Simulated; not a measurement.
# FK, PBE: a self-consistent calculation at fixed positions

Program: an electronic-structure code (development build), plane waves with its own PAW datasets. The system is an isolated atom, molecule or cluster in a periodic box.

## Input

Lengths are in Å, energies in eV and positions fractional. Keys for the starting density, mixing and convergence are left out.

```yaml
crystal:
  lattice:
    - [11.762004, 0.0, 0.0]
    - [0.0, 13.761125, 0.0]
    - [0.0, 0.0, 9.925361]
  atoms:
    - { symbol: F, position: [0.19283, 0.779795, 0.228591] }
    - { symbol: K, position: [0.191247, 0.561565, 0.111574] }
kpoints:
  mp_grid: { grid: [1, 1, 1], shift: [0.0, 0.0, 0.0] }
magnetization:
  spin_polarized: false
scf:
  occupations: { method: fermi_dirac }
  lower_state_search: "off"
hamiltonian:
  pseudopotentials: { kind: paw }
  xc: pbe
basis:
  ecutwfc: 420
```

## Result

- Free energy: -2345.3446 eV per cell, -1172.6723 eV per atom (its zero depends on the PAW datasets)
- Energy extrapolated to zero smearing: -2345.3383 eV per cell
- Valence electrons: 16
- k-points at the start of the run: 1
- Spin: not polarised

Electrons near each atom are the smooth valence density's integral over a sphere (radii in Å: F 0.96, K 1.40). The spheres may overlap, only waves up to 11 Å⁻¹ are summed, and the values aren't ionic charges.

| Atom | Electrons |
|---|---|
| F 1 | 6.57 |
| K 2 | 7.75 |

Long-wave Fourier components of the smooth valence density, as its integral over the cell times exp(-iG·r), in electrons:

| h k l | d, Å | Re | Im |
|---|---|---|---|
| 0 1 0 | 13.761 | -5.95 | 10.6 |
| 1 0 0 | 11.762 | 5.53 | -14.5 |
| 0 0 1 | 9.925 | 6.97 | -12.5 |
| 1 1 0 | 8.941 | 7.53 | 9.01 |
| 1 -1 0 | 8.941 | -11.7 | 1.72 |
| 0 1 1 | 8.050 | 3.91 | 6.37 |
| 0 1 -1 | 8.050 | -14.3 | -0.02 |
| 1 0 1 | 7.585 | -8.94 | -10.6 |
| 1 0 -1 | 7.585 | 13.8 | -1.98 |
| 0 2 0 | 6.881 | -1.52 | -2.55 |
| 1 1 1 | 6.643 | 7.06 | -1.37 |
| 1 1 -1 | 6.643 | -4.94 | 12.9 |
| 1 -1 1 | 6.643 | -4.95 | 13.0 |
| 1 -1 -1 | 6.643 | -4.44 | -5.82 |

This state isn't known to be the ground state.
